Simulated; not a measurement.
# Th2H4, BLYP: a self-consistent calculation at fixed positions

Program: an electronic-structure code (development build), plane waves with its own PAW datasets. The cell is strained, with displaced atoms. It was generated, and needn't be a real material.

## Input

Lengths are in Å, energies in eV and positions fractional. Keys for the starting density, mixing and convergence are left out.

```yaml
crystal:
  lattice:
    - [0.018683, 4.042325, 4.969444]
    - [2.06288, -2.084334, 2.543828]
    - [2.069772, 2.097122, -2.539023]
  atoms:
    - { symbol: Th, position: [0.005629, 0.035706, 0.035648] }
    - { symbol: Th, position: [0.523556, 0.530519, 0.480779] }
    - { symbol: H, position: [0.389013, 0.869119, 0.108016] }
    - { symbol: H, position: [0.865067, 0.361051, 0.608598] }
    - { symbol: H, position: [0.053503, 0.672006, 0.429274] }
    - { symbol: H, position: [0.621111, 0.13456, 0.878537] }
kpoints:
  mp_grid: { grid: [3, 5, 5], shift: [0.5, 0.5, 0.0] }
magnetization:
  spin_polarized: false
scf:
  occupations: { method: gaussian, width: 0.0315 }
  lower_state_search: "off"
hamiltonian:
  pseudopotentials: { kind: paw }
  xc: blyp
basis:
  ecutwfc: 420
```

## Result

- Free energy: -26596.6940 eV per cell, -4432.7823 eV per atom (its zero depends on the PAW datasets)
- Energy extrapolated to zero smearing: -26596.6932 eV per cell
- Valence electrons: 28
- k-points at the start of the run: 38
- Spin: not polarised

Electrons near each atom are the smooth valence density's integral over a sphere (radii in Å: Th 1.40, H 0.66). The spheres may overlap, only waves up to 11 Å⁻¹ are summed, and the values aren't ionic charges.

| Atom | Electrons |
|---|---|
| Th 1 | 8.54 |
| Th 2 | 8.53 |
| H 3 | 0.70 |
| H 4 | 0.72 |
| H 5 | 0.71 |
| H 6 | 0.72 |

Long-wave Fourier components of the smooth valence density, as its integral over the cell times exp(-iG·r), in electrons:

| h k l | d, Å | Re | Im |
|---|---|---|---|
| 1 0 0 | 6.279 | 0.21 | 1.47 |
| 0 0 1 | 3.485 | -0.23 | -1.49 |
| 0 1 0 | 3.475 | 0.16 | -0.09 |
| 0 1 -1 | 3.226 | 8.53 | -1.31 |
| 1 1 0 | 3.196 | 8.08 | -2.49 |
| 1 0 -1 | 3.188 | 7.39 | -0.52 |
| 2 0 0 | 3.139 | 8.65 | -1.20 |
| 1 1 -1 | 3.133 | 0.66 | 1.42 |
| 1 0 1 | 2.924 | 4.24 | -1.25 |
| 1 -1 0 | 2.905 | 4.41 | 0.40 |
| 1 -1 1 | 2.663 | -0.08 | -0.34 |
| 2 1 -1 | 2.512 | 2.32 | -2.17 |
| 2 1 0 | 2.471 | 0.02 | 0.82 |
| 2 0 -1 | 2.460 | -0.39 | 1.52 |

This state isn't known to be the ground state.
